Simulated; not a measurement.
# V2Te2, r2SCAN +U: a self-consistent calculation at fixed positions

Program: an electronic-structure code (development build), plane waves with its own PAW datasets. The cell is a known structure type with other elements put in, at an estimated volume. It was generated, and needn't be a real material.

## Input

Lengths are in Å, energies in eV and positions fractional. Keys for the starting density, mixing and convergence are left out.

```yaml
crystal:
  lattice:
    - [5.79541344, 2.89770672, 2.89770672]
    - [2.89770672, 5.79541344, 2.89770672]
    - [2.89770672, 2.89770672, 5.79541344]
  atoms:
    - { symbol: V, position: [0.0, 0.0, 0.0], spin: 2.0 }
    - { symbol: V, position: [0.5, 0.5, 0.5], spin: -2.0 }
    - { symbol: Te, position: [0.25, 0.25, 0.25] }
    - { symbol: Te, position: [0.75, 0.75, 0.75] }
kpoints:
  mp_grid: { grid: [5, 5, 5], shift: [0.5, 0.5, 0.5] }
magnetization:
  spin_polarized: true
scf:
  occupations: { method: fermi_dirac }
hamiltonian:
  pseudopotentials: { kind: paw }
  xc: r2scan
  hubbard:
    sites: [{ species: V, l: d, u_eff: 6.29 }]
    projectors: all-electron-ortho-atomic
basis:
  ecutwfc: 500
```

## Result

- Free energy: -19821.9702 eV per cell, -4955.4925 eV per atom (its zero depends on the PAW datasets)
- Energy extrapolated to zero smearing: -19821.9702 eV per cell
- Valence electrons: 58
- k-points at the start of the run: 19
- Spin: collinear
- Total spin moment of the cell: about 0.0 μB

Electrons near each atom are the smooth valence density's integral over a sphere (radii in Å: V 1.40, Te 1.40). The spheres may overlap, only waves up to 11 Å⁻¹ are summed, and the values aren't ionic charges. The spin moments are the program's own, from other spheres that don't overlap.

| Atom | Electrons | Spin moment, μB |
|---|---|---|
| V 1 | 11.68 | 2.80 |
| V 2 | 11.68 | -2.80 |
| Te 3 | 14.39 | 0.00 |
| Te 4 | 14.39 | 0.00 |

Long-wave Fourier components of the smooth valence density, as the integral over the cell of the density times exp(-iG·r), in electrons:

| h k l | d, Å | Re | Im |
|---|---|---|---|
| 2 2 2 | 3.346 | -2.91 | 0.00 |
| 0 1 1 | 3.346 | -2.93 | 0.00 |
| 1 0 1 | 3.346 | -2.93 | 0.00 |
| 1 1 0 | 3.346 | -2.93 | 0.00 |
| 2 1 1 | 2.898 | 34.4 | 0.00 |
| 1 1 2 | 2.898 | 34.4 | 0.00 |
| 1 2 1 | 2.898 | 34.4 | 0.00 |
| 3 3 2 | 2.049 | 24.3 | 0.00 |
| 2 3 3 | 2.049 | 24.3 | 0.00 |
| 3 2 3 | 2.049 | 24.3 | 0.00 |
| 0 1 -1 | 2.049 | 24.2 | 0.00 |
| 1 0 -1 | 2.049 | 24.2 | 0.00 |
| 1 -1 0 | 2.049 | 24.2 | 0.00 |
| 4 3 3 | 1.747 | 0.08 | 0.00 |

This state isn't known to be the ground state.
